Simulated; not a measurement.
# Fe6Pb2Te6, r2SCAN: a self-consistent calculation at fixed positions

Program: an electronic-structure code (development build), plane waves with its own PAW datasets. The cell is a known structure type with other elements put in, then strained and with its atoms displaced. It was generated, and needn't be a real material.

## Input

Lengths are in Å, energies in eV and positions fractional. Keys for the starting density, mixing and convergence are left out.

```yaml
crystal:
  lattice:
    - [9.61972, 0.15219, -0.02924]
    - [-4.678059, 8.396354, -0.046327]
    - [-0.013206, -0.031786, 4.200637]
  atoms:
    - { symbol: Fe, position: [0.158096, 0.124518, 0.224054] }
    - { symbol: Fe, position: [0.998303, 0.152051, 0.752189] }
    - { symbol: Fe, position: [0.87362, 0.050364, 0.274485] }
    - { symbol: Fe, position: [0.874569, 0.864452, 0.771104] }
    - { symbol: Fe, position: [0.977033, 0.843244, 0.185464] }
    - { symbol: Fe, position: [0.161757, 0.986622, 0.752437] }
    - { symbol: Pb, position: [0.676288, 0.337271, 0.227284] }
    - { symbol: Pb, position: [0.352753, 0.660056, 0.768583] }
    - { symbol: Te, position: [0.034935, 0.33409, 0.273342] }
    - { symbol: Te, position: [0.664972, 0.039999, 0.780067] }
    - { symbol: Te, position: [0.640337, 0.678491, 0.200314] }
    - { symbol: Te, position: [0.958641, 0.636956, 0.751661] }
    - { symbol: Te, position: [0.297196, 0.974653, 0.306198] }
    - { symbol: Te, position: [0.361358, 0.316107, 0.742338] }
kpoints:
  mp_grid: { grid: [2, 2, 4], shift: [0.5, 0.5, 0.0] }
magnetization:
  spin_polarized: false
scf:
  occupations: { method: fermi_dirac }
  lower_state_search: "off"
hamiltonian:
  pseudopotentials: { kind: paw }
  xc: r2scan
basis:
  ecutwfc: 500
```

## Result

- Free energy: -92718.9609 eV per cell, -6622.7829 eV per atom (its zero depends on the PAW datasets)
- Energy extrapolated to zero smearing: -92718.5985 eV per cell
- Valence electrons: 220
- k-points at the start of the run: 8
- Spin: not polarised

Electrons near each atom are the smooth valence density's integral over a sphere (radii in Å: Fe 1.40, Pb 1.40, Te 1.40). The spheres may overlap, only waves up to 11 Å⁻¹ are summed, and the values aren't ionic charges.

| Atom | Electrons |
|---|---|
| Fe 1 | 15.95 |
| Fe 2 | 15.83 |
| Fe 3 | 15.86 |
| Fe 4 | 15.94 |
| Fe 5 | 16.03 |
| Fe 6 | 16.01 |
| Pb 7 | 11.80 |
| Pb 8 | 11.80 |
| Te 9 | 14.20 |
| Te 10 | 14.02 |
| Te 11 | 14.02 |
| Te 12 | 14.07 |
| Te 13 | 14.30 |
| Te 14 | 14.01 |

Long-wave Fourier components of the smooth valence density, as its integral over the cell times exp(-iG·r), in electrons:

| h k l | d, Å | Re | Im |
|---|---|---|---|
| 1 0 0 | 8.477 | 52.8 | -1.19 |
| 0 1 0 | 8.469 | 53.8 | -5.70 |
| 1 -1 0 | 8.252 | 52.0 | -4.47 |
| 1 1 0 | 4.937 | 16.8 | -7.71 |
| 2 -1 0 | 4.808 | 6.00 | -6.82 |
| 1 -2 0 | 4.803 | 3.94 | -6.75 |
| 2 0 0 | 4.239 | 7.25 | 5.20 |
| 0 2 0 | 4.234 | 2.74 | -10.2 |
| 0 0 1 | 4.200 | 9.69 | 2.56 |
| 2 -2 0 | 4.126 | -11.9 | -6.71 |
| 0 1 -1 | 3.785 | 12.7 | 8.68 |
| 1 0 -1 | 3.782 | -7.35 | 11.1 |
| 1 -1 1 | 3.747 | 3.54 | -4.75 |
| 1 0 1 | 3.745 | 10.9 | 4.61 |

This state isn't known to be the ground state.
